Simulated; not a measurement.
# Rh2Be2Ca2, PBE with spin-orbit coupling: a self-consistent calculation at fixed positions

Program: an electronic-structure code (development build), plane waves with its own PAW datasets. The cell is a known structure type with other elements put in, at an estimated volume. It was generated, and needn't be a real material.

## Input

Lengths are in Å, energies in eV and positions fractional. Keys for the starting density, mixing and convergence are left out.

```yaml
crystal:
  lattice:
    - [3.94271749, 0.0, 0.0]
    - [-1.97135824, 3.41449386, 0.0]
    - [0.0, 0.0, 8.86730744]
  atoms:
    - { symbol: Rh, position: [0.3333, 0.6667, 0.25], spin: 1, spin_axis: [0.0, 0.0, 1.0] }
    - { symbol: Rh, position: [0.6666, 0.3333, 0.75], spin: 1, spin_axis: [0.0, 0.0, 1.0] }
    - { symbol: Be, position: [0.3333, 0.6667, 0.75] }
    - { symbol: Be, position: [0.6666, 0.3333, 0.25] }
    - { symbol: Ca, position: [0.0, 0.0, 0.0] }
    - { symbol: Ca, position: [0.0, 0.0, 0.5] }
kpoints:
  mp_grid: { grid: [5, 5, 2], shift: [0.0, 0.0, 0.5] }
magnetization:
  noncollinear: true
  spin_orbit: true
scf:
  occupations: { method: fermi_dirac }
hamiltonian:
  pseudopotentials: { kind: paw_fr }
  xc: pbe
basis:
  ecutwfc: 420
```

## Result

- Free energy: -16630.5761 eV per cell, -2771.7627 eV per atom (its zero depends on the PAW datasets)
- Energy extrapolated to zero smearing: -16630.5378 eV per cell
- Valence electrons: 58
- k-points at the start of the run: 15
- Spin: spinor wavefunctions, with every site's spin moment under 0.01 μB

Electrons near each atom are the smooth valence density's integral over a sphere (radii in Å: Rh 1.40, Be 1.31, Ca 1.40). The spheres may overlap, only waves up to 11 Å⁻¹ are summed, and the values aren't ionic charges.

| Atom | Electrons |
|---|---|
| Rh 1 | 16.26 |
| Rh 2 | 16.26 |
| Be 3 | 2.04 |
| Be 4 | 2.04 |
| Ca 5 | 8.42 |
| Ca 6 | 8.42 |

Long-wave Fourier components of the smooth valence density, as its integral over the cell times exp(-iG·r), in electrons:

| h k l | d, Å | Re | Im |
|---|---|---|---|
| 0 0 2 | 4.434 | -15.2 | 0.00 |
| 0 1 0 | 3.414 | -0.20 | 0.00 |
| 1 0 0 | 3.414 | -0.21 | 0.00 |
| 1 -1 0 | 3.414 | -0.21 | 0.00 |
| 0 1 1 | 3.186 | 18.4 | 0.00 |
| 0 1 -1 | 3.186 | -18.4 | 0.00 |
| 1 0 1 | 3.186 | -18.4 | -0.01 |
| 1 0 -1 | 3.186 | 18.4 | 0.01 |
| 1 -1 1 | 3.186 | 18.4 | 0.01 |
| 1 -1 -1 | 3.186 | -18.4 | -0.01 |
| 0 1 2 | 2.705 | 20.3 | 0.00 |
| 0 1 -2 | 2.705 | 20.3 | 0.00 |
| 1 0 2 | 2.705 | 20.3 | 0.00 |
| 1 0 -2 | 2.705 | 20.3 | 0.00 |

This state isn't known to be the ground state.
